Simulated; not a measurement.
# Zr8O16, PBE +U: a self-consistent calculation at fixed positions

Program: an electronic-structure code (development build), plane waves with its own PAW datasets. The cell is a crystal's, with a point defect. It was generated, and needn't be a real material.

## Input

Lengths are in Å, energies in eV and positions fractional. Keys for the starting density, mixing and convergence are left out.

```yaml
crystal:
  lattice:
    - [0.0, 5.16396196, 5.16396196]
    - [5.16396196, 0.0, 5.16396196]
    - [5.16396196, 5.16396196, 0.0]
  atoms:
    - { symbol: Zr, position: [0.007322296, 0.007322296, 0.007322296] }
    - { symbol: Zr, position: [0.007322296, 0.007322296, 0.478033112] }
    - { symbol: Zr, position: [0.007322296, 0.478033112, 0.007322296] }
    - { symbol: Zr, position: [0.0, 0.5, 0.5] }
    - { symbol: Zr, position: [0.478033112, 0.007322296, 0.007322296] }
    - { symbol: Zr, position: [0.5, 0.0, 0.5] }
    - { symbol: Zr, position: [0.5, 0.5, 0.0] }
    - { symbol: Zr, position: [0.5, 0.5, 0.5] }
    - { symbol: O, position: [0.125, 0.125, 0.125] }
    - { symbol: O, position: [0.125, 0.125, 0.625] }
    - { symbol: O, position: [0.125, 0.625, 0.125] }
    - { symbol: O, position: [0.125, 0.625, 0.625] }
    - { symbol: O, position: [0.625, 0.125, 0.125] }
    - { symbol: O, position: [0.625, 0.125, 0.625] }
    - { symbol: O, position: [0.625, 0.625, 0.125] }
    - { symbol: O, position: [0.625, 0.625, 0.625] }
    - { symbol: O, position: [0.375, 0.375, 0.375] }
    - { symbol: O, position: [0.375, 0.375, 0.875] }
    - { symbol: O, position: [0.375, 0.875, 0.375] }
    - { symbol: O, position: [0.375, 0.875, 0.875] }
    - { symbol: O, position: [0.875, 0.375, 0.375] }
    - { symbol: O, position: [0.875, 0.375, 0.875] }
    - { symbol: O, position: [0.875, 0.875, 0.375] }
    - { symbol: O, position: [0.875, 0.875, 0.875], spin: 1.0 }
kpoints:
  mp_grid: { grid: [3, 3, 3], shift: [0.0, 0.0, 0.0] }
magnetization:
  spin_polarized: true
scf:
  occupations: { method: fermi_dirac }
hamiltonian:
  pseudopotentials: { kind: paw }
  xc: pbe
  hubbard:
    projectors: all-electron-ortho-atomic
    sites: [{ species: O, l: p, u_eff: 5.31 }]
basis:
  ecutwfc: 420
total_charge: 1
```

## Result

- Free energy: -42565.9814 eV per cell, -1773.5826 eV per atom (its zero depends on the PAW datasets)
- Energy extrapolated to zero smearing: -42565.9809 eV per cell
- Valence electrons: 191
- k-points at the start of the run: 14 (the crystal's symmetry wasn't imposed)
- Spin: collinear
- Total spin moment of the cell: about 0.9 μB

Electrons near each atom are the smooth valence density's integral over a sphere (radii in Å: Zr 1.40, O 0.95). The spheres may overlap, only waves up to 11 Å⁻¹ are summed, and the values aren't ionic charges. The spin moments are the program's own, from other spheres that don't overlap.

| Atom | Electrons | Spin moment, μB |
|---|---|---|
| Zr 1 | 9.92 | 0.00 |
| Zr 2 | 9.92 | 0.00 |
| Zr 3 | 9.92 | 0.00 |
| Zr 4 | 9.86 | 0.00 |
| Zr 5 | 9.92 | 0.00 |
| Zr 6 | 9.86 | 0.00 |
| Zr 7 | 9.86 | 0.00 |
| Zr 8 | 9.86 | 0.00 |
| O 9 | 5.95 | 0.01 |
| O 10 | 5.81 | 0.00 |
| O 11 | 5.79 | 0.09 |
| O 12 | 5.81 | 0.00 |
| O 13 | 5.81 | 0.00 |
| O 14 | 5.79 | 0.09 |
| O 15 | 5.81 | 0.00 |
| O 16 | 5.83 | 0.00 |
| O 17 | 5.82 | 0.02 |
| O 18 | 5.84 | 0.00 |
| O 19 | 5.84 | 0.00 |
| O 20 | 5.84 | 0.00 |
| O 21 | 5.84 | 0.00 |
| O 22 | 5.84 | 0.00 |
| O 23 | 5.84 | 0.00 |
| O 24 | 5.55 | 0.76 |

Long-wave Fourier components of the smooth valence density, as its integral over the cell times exp(-iG·r), in electrons:

| h k l | d, Å | Re | Im |
|---|---|---|---|
| 0 0 1 | 5.963 | -0.11 | -2.64 |
| 0 1 0 | 5.963 | -0.11 | -2.64 |
| 1 0 0 | 5.963 | -0.11 | -2.64 |
| 1 1 1 | 5.963 | 0.11 | -2.64 |
| 0 1 1 | 5.164 | 0.00 | -3.35 |
| 1 0 1 | 5.164 | 0.00 | -3.20 |
| 1 1 0 | 5.164 | 0.00 | -3.35 |
| 0 1 -1 | 3.651 | 0.04 | 0.00 |
| 1 0 -1 | 3.651 | -0.13 | 0.00 |
| 1 1 2 | 3.651 | -0.04 | 0.00 |
| 1 2 1 | 3.651 | 0.13 | 0.00 |
| 1 -1 0 | 3.651 | 0.04 | 0.00 |
| 2 1 1 | 3.651 | -0.04 | 0.00 |
| 0 1 2 | 3.114 | -0.07 | -0.72 |

This state isn't known to be the ground state.
